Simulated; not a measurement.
# Pr4Fe2As4O2, r2SCAN: a self-consistent calculation at fixed positions

Program: an electronic-structure code (development build), plane waves with its own PAW datasets. The cell is a known structure type with other elements put in, at an estimated volume. It was generated, and needn't be a real material.

## Input

Lengths are in Å, energies in eV and positions fractional. Keys for the starting density, mixing and convergence are left out.

```yaml
crystal:
  lattice:
    - [0.0, 4.180676, 0.0]
    - [7.434378, -2.090338, 0.0]
    - [-1.007705, 2.090338, -7.42438]
  atoms:
    - { symbol: Pr, position: [0.13209, 0.95247, 0.68829] }
    - { symbol: Pr, position: [0.86791, 0.04753, 0.31171] }
    - { symbol: Pr, position: [0.17322, 0.61468, 0.26824] }
    - { symbol: Pr, position: [0.82678, 0.38532, 0.73176] }
    - { symbol: Fe, position: [0.4117, 0.69816, 0.87476] }
    - { symbol: Fe, position: [0.5883, 0.30184, 0.12524] }
    - { symbol: As, position: [0.1487, 0.2689, 0.9715] }
    - { symbol: As, position: [0.8513, 0.7311, 0.0285] }
    - { symbol: As, position: [0.5495, 0.646, 0.547] }
    - { symbol: As, position: [0.4505, 0.354, 0.453] }
    - { symbol: O, position: [0.277, 0.9241, 0.3701] }
    - { symbol: O, position: [0.723, 0.0759, 0.6299] }
kpoints:
  mp_grid: { grid: [5, 3, 3], shift: [0.0, 0.0, 0.0] }
magnetization:
  spin_polarized: false
scf:
  occupations: { method: fermi_dirac, width: 0.0707 }
  lower_state_search: standard
hamiltonian:
  pseudopotentials: { kind: paw }
  xc: r2scan
total_charge: 2
basis:
  ecutwfc: 500
```

## Result

- Free energy: -57395.7600 eV per cell, -4782.9800 eV per atom (its zero depends on the PAW datasets)
- Energy extrapolated to zero smearing: -57395.4358 eV per cell
- Valence electrons: 154
- k-points at the start of the run: 23
- Spin: not polarised

Electrons near each atom are the smooth valence density's integral over a sphere (radii in Å: Pr 1.40, Fe 1.40, As 1.40, O 0.95). The spheres may overlap, only waves up to 11 Å⁻¹ are summed, and the values aren't ionic charges.

| Atom | Electrons |
|---|---|
| Pr 1 | 10.31 |
| Pr 2 | 10.31 |
| Pr 3 | 10.36 |
| Pr 4 | 10.36 |
| Fe 5 | 15.58 |
| Fe 6 | 15.58 |
| As 7 | 14.22 |
| As 8 | 14.22 |
| As 9 | 14.40 |
| As 10 | 14.40 |
| O 11 | 5.68 |
| O 12 | 5.68 |

Long-wave Fourier components of the smooth valence density, as its integral over the cell times exp(-iG·r), in electrons:

| h k l | d, Å | Re | Im |
|---|---|---|---|
| 0 0 1 | 7.424 | 3.34 | 0.00 |
| 0 1 0 | 7.367 | -15.1 | 0.00 |
| 0 1 -1 | 5.621 | 3.01 | 0.00 |
| 0 1 1 | 4.910 | -15.6 | 0.00 |
| 1 0 0 | 3.918 | -14.9 | 0.00 |
| 1 -1 1 | 3.918 | -14.9 | 0.00 |
| 1 0 1 | 3.846 | 16.4 | 0.00 |
| 1 -1 0 | 3.846 | 16.4 | 0.00 |
| 0 0 2 | 3.712 | 15.3 | 0.00 |
| 0 2 0 | 3.683 | -28.9 | 0.00 |
| 0 1 -2 | 3.510 | -3.73 | 0.00 |
| 0 2 -1 | 3.492 | -39.2 | 0.00 |
| 1 0 -1 | 3.179 | 13.5 | 0.00 |
| 1 -1 2 | 3.179 | 13.5 | 0.00 |

This state isn't known to be the ground state.
